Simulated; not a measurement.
# CuLaO2Cd, r2SCAN with spin-orbit coupling: a self-consistent calculation at fixed positions

Program: an electronic-structure code (development build), plane waves with its own PAW datasets. The cell is a crystal's, with a point defect. It was generated, and needn't be a real material.

## Input

Lengths are in Å, energies in eV and positions fractional. Keys for the starting density, mixing and convergence are left out.

```yaml
crystal:
  lattice:
    - [4.119395, 0.029744, 0.045393]
    - [-2.033938, 3.564119, -0.035308]
    - [0.050383, -2.407663, 6.302309]
  atoms:
    - { symbol: Cu, position: [0.008308, 0.006981, 0.005541], spin: 1, spin_axis: [0.99991, 0.00722, 0.01102] }
    - { symbol: La, position: [0.486392, 0.983092, 0.489479] }
    - { symbol: O, position: [0.114923, 0.223323, 0.330713] }
    - { symbol: O, position: [0.889978, 0.76204, 0.663582] }
    - { symbol: Cd, position: [0.642254, 0.491919, 0.097972] }
kpoints:
  mp_grid: { grid: [5, 5, 3], shift: [0.5, 0.0, 0.5] }
magnetization:
  noncollinear: true
  spin_orbit: true
scf:
  occupations: { method: methfessel_paxton, width: 0.0156 }
hamiltonian:
  pseudopotentials: { kind: paw_fr }
  xc: r2scan
basis:
  ecutwfc: 500
```

## Result

- Free energy: -22279.0691 eV per cell, -4455.8138 eV per atom (its zero depends on the PAW datasets)
- Energy extrapolated to zero smearing: -22279.0691 eV per cell
- Valence electrons: 62
- k-points at the start of the run: 75
- Spin: spinor wavefunctions, with every site's spin moment under 0.01 μB

Electrons near each atom are the smooth valence density's integral over a sphere (radii in Å: Cu 1.40, La 1.40, O 0.95, Cd 1.40). The spheres may overlap, only waves up to 11 Å⁻¹ are summed, and the values aren't ionic charges.

| Atom | Electrons |
|---|---|
| Cu 1 | 18.85 |
| La 2 | 8.05 |
| O 3 | 5.63 |
| O 4 | 5.57 |
| Cd 5 | 19.00 |

Long-wave Fourier components of the smooth valence density, as its integral over the cell times exp(-iG·r), in electrons:

| h k l | d, Å | Re | Im |
|---|---|---|---|
| 0 0 1 | 6.293 | 18.4 | -11.6 |
| 1 0 0 | 3.539 | 8.75 | 10.2 |
| 0 1 -1 | 3.521 | 6.78 | -9.23 |
| 1 -1 0 | 3.472 | 26.3 | -12.4 |
| 1 -1 1 | 3.345 | 22.2 | -14.9 |
| 1 0 -1 | 3.340 | 7.79 | 3.68 |
| 0 1 0 | 3.338 | 6.64 | -0.81 |
| 0 0 2 | 3.146 | 19.3 | -13.8 |
| 1 0 1 | 2.880 | 8.72 | 12.4 |
| 0 1 -2 | 2.861 | 6.06 | -12.3 |
| 1 -1 -1 | 2.806 | 21.5 | -3.44 |
| 1 -1 2 | 2.615 | -4.25 | -11.3 |
| 0 1 1 | 2.588 | -7.16 | 4.33 |
| 1 0 -2 | 2.583 | -8.52 | -3.14 |

This state isn't known to be the ground state.
